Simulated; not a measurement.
# Pd3Cr3As3, r2SCAN: a self-consistent calculation at fixed positions

Program: an electronic-structure code (development build), plane waves with its own PAW datasets. The cell is disordered. It was generated, and needn't be a real material.

## Input

Lengths are in Å, energies in eV and positions fractional. Keys for the starting density, mixing and convergence are left out.

```yaml
crystal:
  lattice:
    - [6.027132, -0.367124, -0.330988]
    - [-0.22436, 5.274263, -0.03811]
    - [0.114525, -0.298131, 4.194896]
  atoms:
    - { symbol: Pd, position: [0.983257, 0.91839, 0.017669] }
    - { symbol: Pd, position: [0.492862, 0.559869, 0.192235] }
    - { symbol: Pd, position: [0.603956, 0.886114, 0.742996] }
    - { symbol: Cr, position: [0.114956, 0.34274, 0.318985] }
    - { symbol: Cr, position: [0.386208, 0.012643, 0.226362] }
    - { symbol: Cr, position: [0.876652, 0.333289, 0.8108] }
    - { symbol: As, position: [0.220139, 0.745083, 0.623294] }
    - { symbol: As, position: [0.858841, 0.656204, 0.434452] }
    - { symbol: As, position: [0.479417, 0.306285, 0.689081] }
kpoints:
  mp_grid: { grid: [3, 4, 4], shift: [0.0, 0.5, 0.5] }
magnetization:
  spin_polarized: false
scf:
  occupations: { method: fermi_dirac }
  lower_state_search: "off"
hamiltonian:
  pseudopotentials: { kind: paw }
  xc: r2scan
basis:
  ecutwfc: 500
```

## Result

- Free energy: -45693.6290 eV per cell, -5077.0699 eV per atom (its zero depends on the PAW datasets)
- Energy extrapolated to zero smearing: -45693.4721 eV per cell
- Valence electrons: 141
- k-points at the start of the run: 24
- Spin: not polarised

Electrons near each atom are the smooth valence density's integral over a sphere (radii in Å: Pd 1.40, Cr 1.40, As 1.40). The spheres may overlap, only waves up to 11 Å⁻¹ are summed, and the values aren't ionic charges.

| Atom | Electrons |
|---|---|
| Pd 1 | 17.70 |
| Pd 2 | 17.73 |
| Pd 3 | 17.82 |
| Cr 4 | 13.69 |
| Cr 5 | 13.63 |
| Cr 6 | 13.46 |
| As 7 | 14.67 |
| As 8 | 14.76 |
| As 9 | 14.51 |

Long-wave Fourier components of the smooth valence density, as its integral over the cell times exp(-iG·r), in electrons:

| h k l | d, Å | Re | Im |
|---|---|---|---|
| 1 0 0 | 6.013 | -6.18 | -1.53 |
| 0 1 0 | 5.234 | -1.87 | 13.3 |
| 0 0 1 | 4.192 | -4.31 | 3.10 |
| 1 -1 0 | 4.170 | 3.38 | -3.60 |
| 1 1 0 | 3.757 | -3.61 | -2.32 |
| 1 0 -1 | 3.491 | 18.8 | 9.38 |
| 0 1 -1 | 3.411 | 13.7 | -13.0 |
| 1 0 1 | 3.389 | -12.1 | 2.15 |
| 0 1 1 | 3.148 | 16.6 | 3.66 |
| 1 -1 1 | 3.023 | 9.95 | -14.5 |
| 2 0 0 | 3.006 | 27.1 | 10.3 |
| 1 1 -1 | 2.914 | 29.8 | -11.5 |
| 1 -1 -1 | 2.894 | 14.4 | 25.6 |
| 2 -1 0 | 2.733 | -4.47 | 5.53 |

This state isn't known to be the ground state.
